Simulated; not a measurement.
# Hf4F6O4, r2SCAN: a self-consistent calculation at fixed positions

Program: an electronic-structure code (development build), plane waves with its own PAW datasets. The cell is disordered. It was generated, and needn't be a real material.

## Input

Lengths are in Å, energies in eV and positions fractional. Keys for the starting density, mixing and convergence are left out.

```yaml
crystal:
  lattice:
    - [5.850199, 0.838337, -0.179009]
    - [-1.667081, 5.252599, -0.183732]
    - [-0.708924, 1.045279, 6.395017]
  atoms:
    - { symbol: Hf, position: [0.724988, 0.339267, 0.932904] }
    - { symbol: Hf, position: [0.721042, 0.512104, 0.397388] }
    - { symbol: Hf, position: [0.513176, 0.936362, 0.600345] }
    - { symbol: Hf, position: [0.199904, 0.373466, 0.691128] }
    - { symbol: F, position: [0.076006, 0.807236, 0.538885] }
    - { symbol: F, position: [0.354887, 0.824184, 0.139802] }
    - { symbol: F, position: [0.02159, 0.822711, 0.202164] }
    - { symbol: F, position: [0.841744, 0.102216, 0.319414] }
    - { symbol: F, position: [0.948446, 0.94471, 0.716152] }
    - { symbol: F, position: [0.12458, 0.895375, 0.952775] }
    - { symbol: O, position: [0.367675, 0.459802, 0.082779] }
    - { symbol: O, position: [0.575319, 0.74673, 0.994886] }
    - { symbol: O, position: [0.095289, 0.148978, 0.094077] }
    - { symbol: O, position: [0.157838, 0.109536, 0.384376] }
kpoints:
  mp_grid: { grid: [3, 4, 3], shift: [0.5, 0.0, 0.0] }
magnetization:
  spin_polarized: false
scf:
  occupations: { method: cold, width: 0.031 }
  lower_state_search: "off"
hamiltonian:
  pseudopotentials: { kind: paw }
  xc: r2scan
basis:
  ecutwfc: 500
```

## Result

- Free energy: -70034.8860 eV per cell, -5002.4919 eV per atom (its zero depends on the PAW datasets)
- Energy extrapolated to zero smearing: -70034.8864 eV per cell
- Valence electrons: 170
- k-points at the start of the run: 19
- Spin: not polarised

Electrons near each atom are the smooth valence density's integral over a sphere (radii in Å: Hf 1.40, F 0.96, O 0.95). The spheres may overlap, only waves up to 11 Å⁻¹ are summed, and the values aren't ionic charges.

| Atom | Electrons |
|---|---|
| Hf 1 | 23.46 |
| Hf 2 | 23.45 |
| Hf 3 | 23.49 |
| Hf 4 | 23.46 |
| F 5 | 6.68 |
| F 6 | 6.58 |
| F 7 | 6.66 |
| F 8 | 6.64 |
| F 9 | 6.68 |
| F 10 | 6.60 |
| O 11 | 5.33 |
| O 12 | 5.38 |
| O 13 | 5.31 |
| O 14 | 5.36 |

Long-wave Fourier components of the smooth valence density, as its integral over the cell times exp(-iG·r), in electrons:

| h k l | d, Å | Re | Im |
|---|---|---|---|
| 0 0 1 | 6.415 | -11.7 | 14.0 |
| 1 0 0 | 5.809 | -1.68 | 9.62 |
| 0 1 0 | 5.389 | -2.63 | -8.18 |
| 1 0 -1 | 4.517 | -11.0 | 6.36 |
| 0 1 1 | 4.436 | 7.08 | -8.99 |
| 1 -1 0 | 4.280 | -0.71 | -9.16 |
| 1 0 1 | 4.121 | 18.0 | -5.22 |
| 1 -1 -1 | 3.891 | 19.1 | 5.19 |
| 0 1 -1 | 3.873 | -19.6 | -12.2 |
| 1 1 0 | 3.687 | 10.3 | -25.3 |
| 1 -1 1 | 3.301 | -23.7 | -12.8 |
| 1 1 1 | 3.247 | 16.9 | -22.1 |
| 0 0 2 | 3.207 | 13.2 | -8.49 |
| 1 1 -1 | 3.149 | 50.3 | 23.6 |

This state isn't known to be the ground state.
